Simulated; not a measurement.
# B6Cl2Ag2Bi4, a composed functional: a self-consistent calculation at fixed positions

Program: an electronic-structure code (development build), plane waves with its own PAW datasets. The cell is a known structure type with other elements put in, then strained and with its atoms displaced. It was generated, and needn't be a real material.

## Input

Lengths are in Å, energies in eV and positions fractional. Keys for the starting density, mixing and convergence are left out.

```yaml
crystal:
  lattice:
    - [7.211983, 0.149101, 0.070094]
    - [0.07679, 3.494719, 0.052401]
    - [-2.370518, 0.086788, 9.803592]
  atoms:
    - { symbol: B, position: [0.047701, 0.2495, 0.146132] }
    - { symbol: B, position: [0.946574, 0.755962, 0.845879] }
    - { symbol: B, position: [0.202317, 0.23623, 0.669579] }
    - { symbol: B, position: [0.800852, 0.755259, 0.337354] }
    - { symbol: Cl, position: [0.604312, 0.245394, 0.906368] }
    - { symbol: Cl, position: [0.392607, 0.74314, 0.092699] }
    - { symbol: Ag, position: [0.040994, 0.258188, 0.410584] }
    - { symbol: Ag, position: [0.942697, 0.746529, 0.582283] }
    - { symbol: B, position: [0.702551, 0.274541, 0.592303] }
    - { symbol: B, position: [0.305531, 0.737694, 0.409921] }
    - { symbol: Bi, position: [0.542928, 0.24771, 0.352228] }
    - { symbol: Bi, position: [0.468829, 0.75609, 0.658665] }
    - { symbol: Bi, position: [0.184319, 0.240142, 0.93185] }
    - { symbol: Bi, position: [0.799738, 0.742091, 0.065758] }
kpoints:
  mp_grid: { grid: [3, 5, 2], shift: [0.5, 0.5, 0.5] }
magnetization:
  spin_polarized: false
scf:
  occupations: { method: gaussian, width: 0.0217 }
  lower_state_search: "off"
hamiltonian:
  pseudopotentials: { kind: paw }
  xc:
    exchange: { pbe: { weight: 1.0, kappa: 0.917, mu: 0.1016 } }
    correlation: { pbe: { weight: 1.0, beta: 0.0887 } }
basis:
  ecutwfc: 420
```

## Result

- Free energy: -66652.8450 eV per cell, -4760.9175 eV per atom (its zero depends on the PAW datasets)
- Energy extrapolated to zero smearing: -66652.8434 eV per cell
- Valence electrons: 130
- k-points at the start of the run: 15
- Spin: not polarised

Electrons near each atom are the smooth valence density's integral over a sphere (radii in Å: B 1.15, Cl 1.28, Ag 1.40, Bi 1.40). The spheres may overlap, only waves up to 11 Å⁻¹ are summed, and the values aren't ionic charges.

| Atom | Electrons |
|---|---|
| B 1 | 2.27 |
| B 2 | 2.28 |
| B 3 | 2.26 |
| B 4 | 2.35 |
| Cl 5 | 6.31 |
| Cl 6 | 6.28 |
| Ag 7 | 18.10 |
| Ag 8 | 18.12 |
| B 9 | 2.33 |
| B 10 | 2.26 |
| Bi 11 | 12.85 |
| Bi 12 | 12.82 |
| Bi 13 | 12.89 |
| Bi 14 | 12.88 |

Long-wave Fourier components of the smooth valence density, as its integral over the cell times exp(-iG·r), in electrons:

| h k l | d, Å | Re | Im |
|---|---|---|---|
| 0 0 1 | 9.823 | -15.0 | 0.24 |
| 1 0 0 | 7.020 | 12.3 | 3.12 |
| 1 0 -1 | 6.443 | -15.5 | -0.95 |
| 1 0 1 | 5.183 | -5.47 | -2.78 |
| 0 0 2 | 4.912 | 24.8 | 1.47 |
| 1 0 -2 | 4.535 | 9.15 | 0.18 |
| 1 0 2 | 3.655 | 29.7 | 2.72 |
| 2 0 -1 | 3.571 | -30.3 | -2.48 |
| 2 0 0 | 3.510 | 24.7 | 0.08 |
| 0 1 0 | 3.491 | -0.64 | 0.02 |
| 0 1 1 | 3.320 | -13.9 | 1.11 |
| 0 0 3 | 3.274 | 22.1 | -1.92 |
| 1 0 -3 | 3.264 | -14.2 | -1.46 |
| 0 1 -1 | 3.261 | 15.5 | -0.88 |

This state isn't known to be the ground state.
